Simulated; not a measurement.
# Au4Se8Na4, r2SCAN: a self-consistent calculation at fixed positions

Program: an electronic-structure code (development build), plane waves with its own PAW datasets. The cell is a crystal's, with a point defect. It was generated, and needn't be a real material.

## Input

Lengths are in Å, energies in eV and positions fractional. Keys for the starting density, mixing and convergence are left out.

```yaml
crystal:
  lattice:
    - [6.924701, 0.044698, -0.218676]
    - [0.05354, 8.638622, 0.09732]
    - [-1.952547, 0.064106, 6.554219]
  atoms:
    - { symbol: Au, position: [0.219602, 0.633857, 0.996037] }
    - { symbol: Au, position: [0.777775, 0.126811, 0.488954] }
    - { symbol: Au, position: [0.7716, 0.362564, 0.988037] }
    - { symbol: Au, position: [0.206179, 0.859988, 0.508046] }
    - { symbol: Se, position: [0.416189, 0.837996, 0.253849] }
    - { symbol: Se, position: [0.58366, 0.340559, 0.234726] }
    - { symbol: Se, position: [0.595715, 0.162247, 0.733948] }
    - { symbol: Se, position: [0.409051, 0.668373, 0.763456] }
    - { symbol: Na, position: [0.277329, 0.381549, 0.495974] }
    - { symbol: Na, position: [0.724007, 0.866409, 0.020935] }
    - { symbol: Na, position: [0.698771, 0.645775, 0.49858] }
    - { symbol: Se, position: [0.25782, 0.132112, 0.9846] }
    - { symbol: Na, position: [0.998568, 0.583861, 0.226708] }
    - { symbol: Se, position: [0.023827, 0.085688, 0.301216] }
    - { symbol: Se, position: [0.031272, 0.443498, 0.792502] }
    - { symbol: Se, position: [0.977507, 0.929246, 0.711158] }
kpoints:
  mp_grid: { grid: [3, 2, 3], shift: [0.5, 0.0, 0.0] }
magnetization:
  spin_polarized: false
scf:
  occupations: { method: fermi_dirac, width: 0.0706 }
  lower_state_search: "off"
hamiltonian:
  pseudopotentials: { kind: paw }
  xc: r2scan
basis:
  ecutwfc: 500
```

## Result

- Free energy: -102437.4391 eV per cell, -6402.3399 eV per atom (its zero depends on the PAW datasets)
- Energy extrapolated to zero smearing: -102437.3925 eV per cell
- Valence electrons: 240
- k-points at the start of the run: 10
- Spin: not polarised

Electrons near each atom are the smooth valence density's integral over a sphere (radii in Å: Au 1.40, Se 1.40, Na 1.40). The spheres may overlap, only waves up to 11 Å⁻¹ are summed, and the values aren't ionic charges.

| Atom | Electrons |
|---|---|
| Au 1 | 18.10 |
| Au 2 | 18.06 |
| Au 3 | 17.91 |
| Au 4 | 17.97 |
| Se 5 | 14.97 |
| Se 6 | 15.00 |
| Se 7 | 15.11 |
| Se 8 | 15.21 |
| Na 9 | 8.20 |
| Na 10 | 8.21 |
| Na 11 | 8.29 |
| Se 12 | 14.61 |
| Na 13 | 8.40 |
| Se 14 | 15.07 |
| Se 15 | 15.10 |
| Se 16 | 15.06 |

Long-wave Fourier components of the smooth valence density, as the integral over the cell of the density times exp(-iG·r), in electrons:

| h k l | d, Å | Re | Im |
|---|---|---|---|
| 0 1 0 | 8.636 | 10.3 | -5.12 |
| 1 0 0 | 6.573 | 8.65 | -8.86 |
| 0 0 1 | 6.488 | 4.11 | 7.84 |
| 1 0 -1 | 5.582 | -5.32 | -14.4 |
| 1 1 0 | 5.279 | 49.2 | -0.88 |
| 0 1 1 | 5.247 | -34.1 | -11.0 |
| 1 -1 0 | 5.183 | -34.9 | 3.28 |
| 0 1 -1 | 5.130 | -27.3 | -0.06 |
| 1 -1 -1 | 4.697 | -4.11 | 1.71 |
| 1 1 -1 | 4.680 | -2.75 | -2.59 |
| 0 2 0 | 4.318 | -6.29 | -4.46 |
| 1 0 1 | 4.025 | -1.55 | -0.22 |
| 1 1 1 | 3.686 | -40.4 | -8.71 |
| 1 2 0 | 3.641 | 37.1 | -1.23 |

This state isn't known to be the ground state.
